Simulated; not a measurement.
# Cs4F8O2Te2, PBE: a self-consistent calculation at fixed positions

Program: an electronic-structure code (development build), plane waves with its own PAW datasets. The cell is strained, with displaced atoms. It was generated, and needn't be a real material.

## Input

Lengths are in Å, energies in eV and positions fractional. Keys for the starting density, mixing and convergence are left out.

```yaml
crystal:
  lattice:
    - [6.518873, 0.013936, 0.015032]
    - [3.244199, -7.104451, 0.053215]
    - [-0.016101, 0.044766, -6.888139]
  atoms:
    - { symbol: Cs, position: [0.566071, 0.857701, 0.771988] }
    - { symbol: Cs, position: [0.412809, 0.118432, 0.266719] }
    - { symbol: F, position: [0.10888, 0.245438, 0.946138] }
    - { symbol: F, position: [0.888086, 0.785488, 0.443468] }
    - { symbol: F, position: [0.309179, 0.767053, 0.069253] }
    - { symbol: F, position: [0.656766, 0.212311, 0.560947] }
    - { symbol: F, position: [0.875418, 0.784963, 0.046236] }
    - { symbol: F, position: [0.132579, 0.186919, 0.550432] }
    - { symbol: F, position: [0.680194, 0.228163, 0.960936] }
    - { symbol: F, position: [0.328024, 0.796871, 0.45156] }
    - { symbol: Cs, position: [0.253596, 0.512401, 0.775258] }
    - { symbol: Cs, position: [0.777487, 0.513592, 0.256705] }
    - { symbol: O, position: [0.779944, 0.455493, 0.751531] }
    - { symbol: O, position: [0.247618, 0.569387, 0.257452] }
    - { symbol: Te, position: [0.883461, 0.202705, 0.734286] }
    - { symbol: Te, position: [0.100553, 0.794857, 0.245472] }
kpoints:
  mp_grid: { grid: [3, 3, 3], shift: [0.0, 0.5, 0.5] }
magnetization:
  spin_polarized: false
scf:
  occupations: { method: fermi_dirac }
  lower_state_search: "off"
hamiltonian:
  pseudopotentials: { kind: paw }
  xc: pbe
basis:
  ecutwfc: 420
```

## Result

- Free energy: -44250.1023 eV per cell, -2765.6314 eV per atom (its zero depends on the PAW datasets)
- Energy extrapolated to zero smearing: -44250.1023 eV per cell
- Valence electrons: 136
- k-points at the start of the run: 14
- Spin: not polarised

Electrons near each atom are the smooth valence density's integral over a sphere (radii in Å: Cs 1.40, F 0.96, O 0.95, Te 1.40). The spheres may overlap, only waves up to 11 Å⁻¹ are summed, and the values aren't ionic charges.

| Atom | Electrons |
|---|---|
| Cs 1 | 6.73 |
| Cs 2 | 6.73 |
| F 3 | 6.70 |
| F 4 | 6.76 |
| F 5 | 6.88 |
| F 6 | 6.78 |
| F 7 | 6.75 |
| F 8 | 6.74 |
| F 9 | 6.73 |
| F 10 | 6.73 |
| Cs 11 | 6.71 |
| Cs 12 | 6.72 |
| O 13 | 5.74 |
| O 14 | 5.99 |
| Te 15 | 14.85 |
| Te 16 | 15.91 |

Long-wave Fourier components of the smooth valence density, as its integral over the cell times exp(-iG·r), in electrons:

| h k l | d, Å | Re | Im |
|---|---|---|---|
| 0 1 0 | 7.111 | 3.55 | 2.92 |
| 0 0 1 | 6.888 | -0.05 | -0.85 |
| 1 0 0 | 5.936 | 18.7 | -0.63 |
| 1 1 0 | 5.916 | 18.8 | 0.15 |
| 0 1 -1 | 4.980 | -40.5 | 2.40 |
| 0 1 1 | 4.916 | 31.2 | 0.57 |
| 1 1 -1 | 4.509 | -19.2 | 2.03 |
| 1 0 1 | 4.499 | -21.2 | -0.62 |
| 1 0 -1 | 4.494 | 23.1 | 2.03 |
| 1 1 1 | 4.467 | 18.3 | 2.78 |
| 1 -1 0 | 3.842 | -19.3 | -1.64 |
| 1 2 0 | 3.826 | -19.6 | 0.68 |
| 0 2 0 | 3.555 | -44.5 | -2.04 |
| 0 0 2 | 3.444 | -8.41 | -0.23 |

This state isn't known to be the ground state.
